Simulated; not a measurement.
# IrO6Sr3, a composed functional: a self-consistent calculation at fixed positions

Program: an electronic-structure code (development build), plane waves with its own PAW datasets. The cell is a known structure type with other elements put in, then strained and with its atoms displaced. It was generated, and needn't be a real material.

## Input

Lengths are in Å, energies in eV and positions fractional. Keys for the starting density, mixing and convergence are left out.

```yaml
crystal:
  lattice:
    - [5.657242, 0.055549, 0.032423]
    - [2.835814, 5.010056, -0.013911]
    - [2.830064, 1.64387, 4.766651]
  atoms:
    - { symbol: Ir, position: [0.521852, 0.477827, 0.471455] }
    - { symbol: O, position: [0.707812, 0.732483, 0.282601] }
    - { symbol: O, position: [0.289805, 0.694288, 0.712788] }
    - { symbol: O, position: [0.737679, 0.251403, 0.750051] }
    - { symbol: O, position: [0.288935, 0.290882, 0.728244] }
    - { symbol: O, position: [0.257086, 0.723186, 0.273938] }
    - { symbol: O, position: [0.728948, 0.273644, 0.28446] }
    - { symbol: Sr, position: [0.226488, 0.220386, 0.275098] }
    - { symbol: Sr, position: [0.784324, 0.738996, 0.737801] }
    - { symbol: Sr, position: [0.960773, 0.056402, 0.009018] }
kpoints:
  mp_grid: { grid: [4, 4, 4], shift: [0.0, 0.5, 0.5] }
magnetization:
  spin_polarized: false
scf:
  occupations: { method: fermi_dirac }
  lower_state_search: "off"
hamiltonian:
  pseudopotentials: { kind: paw }
  xc: { exchange: r2scan, correlation: pbe }
basis:
  ecutwfc: 500
```

## Result

- Free energy: -26023.2745 eV per cell, -2602.3275 eV per atom (its zero depends on the PAW datasets)
- Energy extrapolated to zero smearing: -26023.1913 eV per cell
- Valence electrons: 83
- k-points at the start of the run: 32
- Spin: not polarised

Electrons near each atom are the smooth valence density's integral over a sphere (radii in Å: Ir 1.40, O 0.95, Sr 1.40). The spheres may overlap, only waves up to 11 Å⁻¹ are summed, and the values aren't ionic charges.

| Atom | Electrons |
|---|---|
| Ir 1 | 18.66 |
| O 2 | 5.83 |
| O 3 | 5.80 |
| O 4 | 5.81 |
| O 5 | 5.93 |
| O 6 | 5.79 |
| O 7 | 6.24 |
| Sr 8 | 7.99 |
| Sr 9 | 7.98 |
| Sr 10 | 8.83 |

Long-wave Fourier components of the smooth valence density, as its integral over the cell times exp(-iG·r), in electrons:

| h k l | d, Å | Re | Im |
|---|---|---|---|
| 0 0 1 | 4.760 | -12.5 | -2.41 |
| 0 1 0 | 4.726 | -11.2 | -4.16 |
| 1 1 1 | 4.668 | -14.0 | -3.24 |
| 1 0 0 | 4.614 | -9.04 | 3.30 |
| 1 1 0 | 4.070 | 18.0 | 0.25 |
| 1 0 1 | 4.061 | 16.4 | 2.43 |
| 0 1 1 | 4.056 | 16.9 | -1.95 |
| 0 1 -1 | 2.923 | 14.3 | -0.46 |
| 1 1 2 | 2.890 | 14.1 | 1.27 |
| 1 2 1 | 2.878 | 14.5 | 3.36 |
| 1 0 -1 | 2.868 | 14.0 | -0.53 |
| 1 -1 0 | 2.850 | 13.1 | 1.18 |
| 2 1 1 | 2.829 | 14.1 | 1.15 |
| 1 0 2 | 2.480 | -4.78 | -1.45 |

This state isn't known to be the ground state.
